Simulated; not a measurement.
# Te2OsSc5, r2SCAN: a self-consistent calculation at fixed positions

Program: an electronic-structure code (development build), plane waves with its own PAW datasets. The cell is a crystal's, with a point defect. It was generated, and needn't be a real material.

## Input

Lengths are in Å, energies in eV and positions fractional. Keys for the starting density, mixing and convergence are left out.

```yaml
crystal:
  lattice:
    - [7.685664, 0.063598, -0.032224]
    - [-3.787754, 6.584008, 0.056771]
    - [-0.016325, 0.023786, 3.935487]
  atoms:
    - { symbol: Te, position: [0.363961, 0.685927, 0.977222] }
    - { symbol: Te, position: [0.66589, 0.34391, 0.007622] }
    - { symbol: Os, position: [0.988012, 0.002538, 0.477855] }
    - { symbol: Sc, position: [0.608819, 0.975532, 0.473014] }
    - { symbol: Sc, position: [0.389675, 0.400672, 0.479799] }
    - { symbol: Sc, position: [0.999879, 0.606858, 0.519801] }
    - { symbol: Sc, position: [0.766131, 0.732851, 0.986001] }
    - { symbol: Sc, position: [0.0006, 0.23398, 0.011888] }
kpoints:
  mp_grid: { grid: [3, 3, 5], shift: [0.5, 0.5, 0.5] }
magnetization:
  spin_polarized: false
scf:
  occupations: { method: cold, width: 0.0834 }
  lower_state_search: "off"
hamiltonian:
  pseudopotentials: { kind: paw }
  xc: r2scan
basis:
  ecutwfc: 500
```

## Result

- Free energy: -36094.5617 eV per cell, -4511.8202 eV per atom (its zero depends on the PAW datasets)
- Energy extrapolated to zero smearing: -36094.5599 eV per cell
- Valence electrons: 103
- k-points at the start of the run: 23
- Spin: not polarised

Electrons near each atom are the smooth valence density's integral over a sphere (radii in Å: Te 1.40, Os 1.40, Sc 1.40). The spheres may overlap, only waves up to 11 Å⁻¹ are summed, and the values aren't ionic charges.

| Atom | Electrons |
|---|---|
| Te 1 | 14.31 |
| Te 2 | 14.30 |
| Os 3 | 14.82 |
| Sc 4 | 9.48 |
| Sc 5 | 9.41 |
| Sc 6 | 9.39 |
| Sc 7 | 9.69 |
| Sc 8 | 9.67 |

Long-wave Fourier components of the smooth valence density, as its integral over the cell times exp(-iG·r), in electrons:

| h k l | d, Å | Re | Im |
|---|---|---|---|
| 1 0 0 | 6.694 | 3.31 | 12.1 |
| 0 1 0 | 6.615 | -4.83 | 2.86 |
| 1 -1 0 | 6.597 | 8.05 | 10.7 |
| 0 0 1 | 3.935 | 4.03 | -1.76 |
| 1 1 0 | 3.853 | 15.9 | 4.61 |
| 2 -1 0 | 3.842 | 25.4 | -2.80 |
| 1 -2 0 | 3.798 | 15.0 | 15.2 |
| 0 1 1 | 3.400 | -19.4 | -3.27 |
| 1 -1 -1 | 3.400 | -9.12 | 5.03 |
| 1 0 -1 | 3.394 | -12.1 | 7.37 |
| 1 0 1 | 3.391 | -9.62 | 6.98 |
| 0 1 -1 | 3.364 | -11.7 | 2.66 |
| 1 -1 1 | 3.360 | -8.14 | 0.79 |
| 2 0 0 | 3.347 | 12.9 | 4.17 |

This state isn't known to be the ground state.
